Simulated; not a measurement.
# Ga4Sr4Ca4, a composed functional: a self-consistent calculation at fixed positions

Program: an electronic-structure code (development build), plane waves with its own PAW datasets. The cell is a known structure type with other elements put in, at an estimated volume, with no exact symmetry. It was generated, and needn't be a real material.

## Input

Lengths are in Å, energies in eV and positions fractional. Keys for the starting density, mixing and convergence are left out.

```yaml
crystal:
  lattice:
    - [8.37025302, 0.00567128, 0.00519032]
    - [0.00345785, 5.09674129, 0.00425472]
    - [0.00587075, 0.00789078, 9.448409]
  atoms:
    - { symbol: Ga, position: [0.270256, 0.244733, 0.41868] }
    - { symbol: Ga, position: [0.214312, 0.737675, 0.908636] }
    - { symbol: Ga, position: [0.751861, 0.281645, 0.117712] }
    - { symbol: Ga, position: [0.743804, 0.797854, 0.602507] }
    - { symbol: Sr, position: [0.024076, 0.232859, 0.691441] }
    - { symbol: Sr, position: [0.469409, 0.782921, 0.176529] }
    - { symbol: Sr, position: [0.504182, 0.261373, 0.818506] }
    - { symbol: Sr, position: [0.965103, 0.751162, 0.340927] }
    - { symbol: Ca, position: [0.155413, 0.244341, 0.086668] }
    - { symbol: Ca, position: [0.375495, 0.794703, 0.576925] }
    - { symbol: Ca, position: [0.681088, 0.228066, 0.452028] }
    - { symbol: Ca, position: [0.875053, 0.732022, 0.908183] }
kpoints:
  mp_grid: { grid: [2, 4, 2], shift: [0.5, 0.5, 0.5] }
magnetization:
  spin_polarized: false
scf:
  occupations: { method: fermi_dirac }
  lower_state_search: "off"
hamiltonian:
  pseudopotentials: { kind: paw }
  xc: { exchange: r2scan, correlation: pbe }
basis:
  ecutwfc: 500
```

## Result

- Free energy: -36667.2069 eV per cell, -3055.6006 eV per atom (its zero depends on the PAW datasets)
- Energy extrapolated to zero smearing: -36666.9744 eV per cell
- Valence electrons: 132
- k-points at the start of the run: 8
- Spin: not polarised

Electrons near each atom are the smooth valence density's integral over a sphere (radii in Å: Ga 1.40, Sr 1.40, Ca 1.40). The spheres may overlap, only waves up to 11 Å⁻¹ are summed, and the values aren't ionic charges.

| Atom | Electrons |
|---|---|
| Ga 1 | 11.86 |
| Ga 2 | 11.95 |
| Ga 3 | 11.81 |
| Ga 4 | 12.04 |
| Sr 5 | 8.00 |
| Sr 6 | 7.96 |
| Sr 7 | 7.97 |
| Sr 8 | 8.00 |
| Ca 9 | 8.37 |
| Ca 10 | 8.40 |
| Ca 11 | 8.45 |
| Ca 12 | 8.39 |

Long-wave Fourier components of the smooth valence density, as its integral over the cell times exp(-iG·r), in electrons:

| h k l | d, Å | Re | Im |
|---|---|---|---|
| 0 0 1 | 9.448 | -2.90 | 2.54 |
| 1 0 0 | 8.370 | 1.97 | 0.27 |
| 1 0 1 | 6.269 | 8.42 | -2.88 |
| 1 0 -1 | 6.261 | 7.22 | -5.84 |
| 0 1 0 | 5.097 | 5.05 | -0.60 |
| 0 0 2 | 4.724 | 14.9 | -2.43 |
| 0 1 1 | 4.489 | -22.8 | 3.73 |
| 0 1 -1 | 4.483 | 6.05 | 0.07 |
| 1 1 0 | 4.356 | -3.36 | 2.53 |
| 1 -1 0 | 4.351 | -2.13 | -2.67 |
| 2 0 0 | 4.185 | -24.8 | 2.35 |
| 1 0 2 | 4.116 | 18.7 | 2.92 |
| 1 0 -2 | 4.112 | -19.9 | -9.64 |
| 1 1 1 | 3.959 | 11.7 | -2.64 |

This state isn't known to be the ground state.
